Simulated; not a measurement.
# F6CdSn, PBE: a self-consistent calculation at fixed positions

Program: an electronic-structure code (development build), plane waves with its own PAW datasets. The cell is a slab in vacuum. It was generated, and needn't be a real material.

## Input

Lengths are in Å, energies in eV and positions fractional. Keys for the starting density, mixing and convergence are left out.

```yaml
crystal:
  lattice:
    - [5.601885, 0.0, 0.0]
    - [-0.003126, 5.242428, 0.0]
    - [0.0, 0.0, 21.66029275]
  atoms:
    - { symbol: F, position: [0.850031, 0.970792, 0.56945083] }
    - { symbol: F, position: [0.208851, 0.962585, 0.43054917] }
    - { symbol: F, position: [0.034775, 0.567514, 0.49837702] }
    - { symbol: F, position: [0.562718, 0.361746, 0.48863395] }
    - { symbol: F, position: [0.664623, 0.871225, 0.45090583] }
    - { symbol: F, position: [0.394994, 0.77056, 0.55904676] }
    - { symbol: Cd, position: [0.203881, 0.178221, 0.52919029] }
    - { symbol: Sn, position: [0.706838, 0.667077, 0.53039941] }
kpoints:
  mp_grid: { grid: [3, 4, 1], shift: [0.0, 0.5, 0.0] }
magnetization:
  spin_polarized: false
scf:
  occupations: { method: fermi_dirac }
hamiltonian:
  pseudopotentials: { kind: paw }
  xc: pbe
basis:
  ecutwfc: 420
```

## Result

- Free energy: -19126.0819 eV per cell, -2390.7602 eV per atom (its zero depends on the PAW datasets)
- Energy extrapolated to zero smearing: -19126.0231 eV per cell
- Valence electrons: 76
- k-points at the start of the run: 6
- Spin: not polarised

Electrons near each atom are the smooth valence density's integral over a sphere (radii in Å: F 0.96, Cd 1.40, Sn 1.40). The spheres may overlap, only waves up to 11 Å⁻¹ are summed, and the values aren't ionic charges.

| Atom | Electrons |
|---|---|
| F 1 | 6.69 |
| F 2 | 6.47 |
| F 3 | 6.64 |
| F 4 | 6.64 |
| F 5 | 6.62 |
| F 6 | 6.71 |
| Cd 7 | 18.33 |
| Sn 8 | 12.64 |

Long-wave Fourier components of the smooth valence density, as its integral over the cell times exp(-iG·r), in electrons:

| h k l | d, Å | Re | Im |
|---|---|---|---|
| 0 0 1 | 21.660 | -72.7 | 5.79 |
| 0 0 2 | 10.830 | 63.3 | -10.9 |
| 0 0 3 | 7.220 | -49.6 | 14.8 |
| 1 0 0 | 5.602 | -0.76 | -4.04 |
| 1 0 1 | 5.423 | 0.14 | 4.62 |
| 1 0 -1 | 5.423 | 1.40 | 3.10 |
| 0 0 4 | 5.415 | 34.0 | -17.3 |
| 0 1 0 | 5.242 | 10.1 | 5.99 |
| 0 1 1 | 5.095 | -8.70 | -5.42 |
| 0 1 -1 | 5.095 | -8.40 | -4.78 |
| 1 0 2 | 4.976 | -0.10 | -4.81 |
| 1 0 -2 | 4.976 | -1.46 | -1.87 |
| 0 1 2 | 4.719 | 4.39 | 3.21 |
| 0 1 -2 | 4.719 | 4.14 | 2.07 |

This state isn't known to be the ground state.
